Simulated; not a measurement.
# ZrSe2, HSE06: a self-consistent calculation at fixed positions

Program: an electronic-structure code (development build), plane waves with its own PAW datasets. The cell is a known structure type with other elements put in, then strained and with its atoms displaced. It was generated, and needn't be a real material.

## Input

Lengths are in Å, energies in eV and positions fractional. Keys for the starting density, mixing and convergence are left out.

```yaml
crystal:
  lattice:
    - [1.997181, 3.40538, -0.036532]
    - [-1.905638, 3.352528, -0.013871]
    - [-0.03652, -0.046897, 6.150479]
  atoms:
    - { symbol: Zr, position: [0.019135, 0.980854, 0.022587] }
    - { symbol: Se, position: [0.322658, 0.295552, 0.225383] }
    - { symbol: Se, position: [0.689694, 0.650401, 0.760447] }
kpoints:
  mp_grid: { grid: [3, 3, 2], shift: [0, 0, 0] }
magnetization:
  spin_polarized: false
scf:
  occupations: { method: fermi_dirac, width: 0.0359 }
hamiltonian:
  pseudopotentials: { kind: paw }
  xc: hse06
basis:
  ecutwfc: 420
```

## Result

The hybrid ran on the mesh above. Its free energy and density were then corrected to a 5×5×3 mesh, by adding the change that a PBE run showed between the two meshes.

- Free energy: -15131.1832 eV per cell, -5043.7277 eV per atom (its zero depends on the PAW datasets)
- Valence electrons: 44
- k-points at the start of the run: 10
- Spin: not polarised

Electrons near each atom are the smooth valence density's integral over a sphere (radii in Å: Zr 1.40, Se 1.40). The spheres may overlap, only waves up to 11 Å⁻¹ are summed, and the values aren't ionic charges.

| Atom | Electrons |
|---|---|
| Zr 1 | 9.95 |
| Se 2 | 15.29 |
| Se 3 | 15.05 |

Long-wave Fourier components of the smooth valence density, as its integral over the cell times exp(-iG·r), in electrons:

| h k l | d, Å | Re | Im |
|---|---|---|---|
| 0 0 1 | 6.150 | 12.8 | -1.15 |
| 1 0 0 | 3.419 | -2.99 | -0.45 |
| 1 1 0 | 3.378 | -8.41 | -1.99 |
| 0 1 0 | 3.340 | -3.70 | -0.98 |
| 0 0 2 | 3.075 | -15.7 | -3.62 |
| 1 0 -1 | 3.010 | 24.7 | -1.47 |
| 1 1 -1 | 2.979 | -12.4 | -0.79 |
| 1 0 1 | 2.966 | -15.2 | -1.60 |
| 1 1 1 | 2.942 | 20.1 | 1.83 |
| 0 1 1 | 2.938 | -14.1 | -4.43 |
| 0 1 -1 | 2.932 | 23.4 | 3.69 |
| 1 0 -2 | 2.306 | 14.8 | -0.61 |
| 1 1 -2 | 2.291 | 11.9 | 1.43 |
| 1 0 2 | 2.267 | 6.91 | -1.36 |

This state isn't known to be the ground state.
